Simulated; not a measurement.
# Ho3C8, a composed functional: a self-consistent calculation at fixed positions

Program: an electronic-structure code (development build), plane waves with its own PAW datasets. The cell is a crystal's, with a point defect. It was generated, and needn't be a real material.

## Input

Lengths are in Å, energies in eV and positions fractional. Keys for the starting density, mixing and convergence are left out.

```yaml
crystal:
  lattice:
    - [-2.021729, 5.487736, 3.109931]
    - [5.514962, -1.978744, 3.04966]
    - [1.830231, 1.787246, -3.148738]
  atoms:
    - { symbol: Ho, position: [0.997935, 0.997796, 0.999891] }
    - { symbol: Ho, position: [0.501472, 5.3e-05, 0.505801] }
    - { symbol: Ho, position: [0.49902, 0.496945, 0.999572] }
    - { symbol: C, position: [0.197904, 0.196766, 0.6125] }
    - { symbol: C, position: [0.199439, 0.70329, 0.10691] }
    - { symbol: C, position: [0.695461, 0.19843, 0.103815] }
    - { symbol: C, position: [0.695836, 0.699697, 0.604794] }
    - { symbol: C, position: [0.300012, 0.298974, 0.38778] }
    - { symbol: C, position: [0.300635, 0.800956, 0.893697] }
    - { symbol: C, position: [0.80291, 0.302803, 0.897593] }
    - { symbol: C, position: [0.799658, 0.805999, 0.401455] }
kpoints:
  mp_grid: { grid: [3, 3, 5], shift: [0.5, 0.5, 0.5] }
magnetization:
  spin_polarized: false
scf:
  occupations: { method: fermi_dirac }
  lower_state_search: standard
hamiltonian:
  pseudopotentials: { kind: paw }
  xc: { exchange: r2scan, correlation: pbesol }
basis:
  ecutwfc: 500
```

## Result

- Free energy: -36035.8693 eV per cell, -3275.9881 eV per atom (its zero depends on the PAW datasets)
- Energy extrapolated to zero smearing: -36035.3369 eV per cell
- Valence electrons: 95
- k-points at the start of the run: 23
- Spin: not polarised

Electrons near each atom are the smooth valence density's integral over a sphere (radii in Å: Ho 1.40, C 1.06). The spheres may overlap, only waves up to 11 Å⁻¹ are summed, and the values aren't ionic charges.

| Atom | Electrons |
|---|---|
| Ho 1 | 18.83 |
| Ho 2 | 18.85 |
| Ho 3 | 18.82 |
| C 4 | 4.11 |
| C 5 | 4.12 |
| C 6 | 4.21 |
| C 7 | 4.23 |
| C 8 | 4.11 |
| C 9 | 4.24 |
| C 10 | 4.07 |
| C 11 | 4.23 |

Long-wave Fourier components of the smooth valence density, as its integral over the cell times exp(-iG·r), in electrons:

| h k l | d, Å | Re | Im |
|---|---|---|---|
| 0 1 0 | 6.246 | 18.6 | -0.09 |
| 1 0 0 | 6.245 | -18.4 | 0.23 |
| 1 -1 0 | 5.304 | 17.4 | -0.07 |
| 0 0 1 | 3.966 | 15.8 | 0.70 |
| 1 1 0 | 3.863 | 15.5 | 0.83 |
| 1 0 -1 | 3.656 | 15.1 | 0.25 |
| 0 1 -1 | 3.623 | -14.9 | -0.87 |
| 1 -2 0 | 3.216 | -13.8 | 0.44 |
| 2 -1 0 | 3.215 | 13.8 | 0.07 |
| 1 -1 -1 | 3.199 | 26.5 | -0.16 |
| 1 -1 1 | 3.154 | 26.2 | -0.86 |
| 0 1 1 | 3.128 | -13.9 | 0.16 |
| 0 2 0 | 3.123 | 25.8 | 1.08 |
| 2 0 0 | 3.123 | 26.0 | 0.07 |

This state isn't known to be the ground state.
